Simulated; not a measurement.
# P3Ag3Ca3, a composed functional: a self-consistent calculation at fixed positions

Program: an electronic-structure code (development build), plane waves with its own PAW datasets. The cell is strained, with displaced atoms. It was generated, and needn't be a real material.

## Input

Lengths are in Å, energies in eV and positions fractional. Keys for the starting density, mixing and convergence are left out.

```yaml
crystal:
  lattice:
    - [7.209745, 0.17202, -0.132559]
    - [-3.455899, 5.762775, 0.008296]
    - [-0.078538, -0.039668, 4.248053]
  atoms:
    - { symbol: P, position: [0.275031, 0.625183, 0.032115] }
    - { symbol: P, position: [0.71241, 0.35868, 0.991317] }
    - { symbol: Ag, position: [0.271669, 0.028426, 0.001559] }
    - { symbol: Ag, position: [0.694203, 0.697089, 0.010647] }
    - { symbol: Ag, position: [0.958615, 0.291446, 0.056332] }
    - { symbol: Ca, position: [0.5659, 0.995822, 0.541792] }
    - { symbol: Ca, position: [0.420692, 0.393831, 0.484988] }
    - { symbol: Ca, position: [0.055006, 0.651069, 0.501759] }
    - { symbol: P, position: [0.030746, 0.962951, 0.581374] }
kpoints:
  mp_grid: { grid: [3, 3, 4], shift: [0.0, 0.0, 0.5] }
magnetization:
  spin_polarized: false
scf:
  occupations: { method: fermi_dirac }
  lower_state_search: "off"
hamiltonian:
  pseudopotentials: { kind: paw }
  xc: { exchange: slater, correlation: lyp }
basis:
  ecutwfc: 420
```

## Result

- Free energy: -29600.6865 eV per cell, -3288.9652 eV per atom (its zero depends on the PAW datasets)
- Energy extrapolated to zero smearing: -29600.6815 eV per cell
- Valence electrons: 102
- k-points at the start of the run: 18
- Spin: not polarised

Electrons near each atom are the smooth valence density's integral over a sphere (radii in Å: P 1.39, Ag 1.40, Ca 1.40). The spheres may overlap, only waves up to 11 Å⁻¹ are summed, and the values aren't ionic charges.

| Atom | Electrons |
|---|---|
| P 1 | 4.64 |
| P 2 | 5.12 |
| Ag 3 | 18.24 |
| Ag 4 | 18.14 |
| Ag 5 | 18.51 |
| Ca 6 | 8.49 |
| Ca 7 | 8.56 |
| Ca 8 | 8.98 |
| P 9 | 4.63 |

Long-wave Fourier components of the smooth valence density, as the integral over the cell of the density times exp(-iG·r), in electrons:

| h k l | d, Å | Re | Im |
|---|---|---|---|
| 1 0 0 | 6.268 | 3.60 | -0.86 |
| 1 -1 0 | 6.000 | 1.95 | -6.15 |
| 0 1 0 | 5.843 | 2.26 | -0.85 |
| 0 0 1 | 4.245 | 27.0 | -4.15 |
| 2 -1 0 | 3.600 | -30.6 | 14.6 |
| 1 0 -1 | 3.584 | 7.26 | 9.88 |
| 1 -1 -1 | 3.500 | 3.48 | 0.00 |
| 1 1 0 | 3.498 | -13.6 | -21.0 |
| 0 1 -1 | 3.464 | 7.24 | -8.86 |
| 1 0 1 | 3.450 | 8.52 | 1.69 |
| 1 -1 1 | 3.432 | 12.0 | 1.16 |
| 0 1 1 | 3.406 | -0.72 | 0.79 |
| 1 -2 0 | 3.358 | -14.1 | -23.9 |
| 2 0 0 | 3.134 | -1.38 | -2.66 |

This state isn't known to be the ground state.
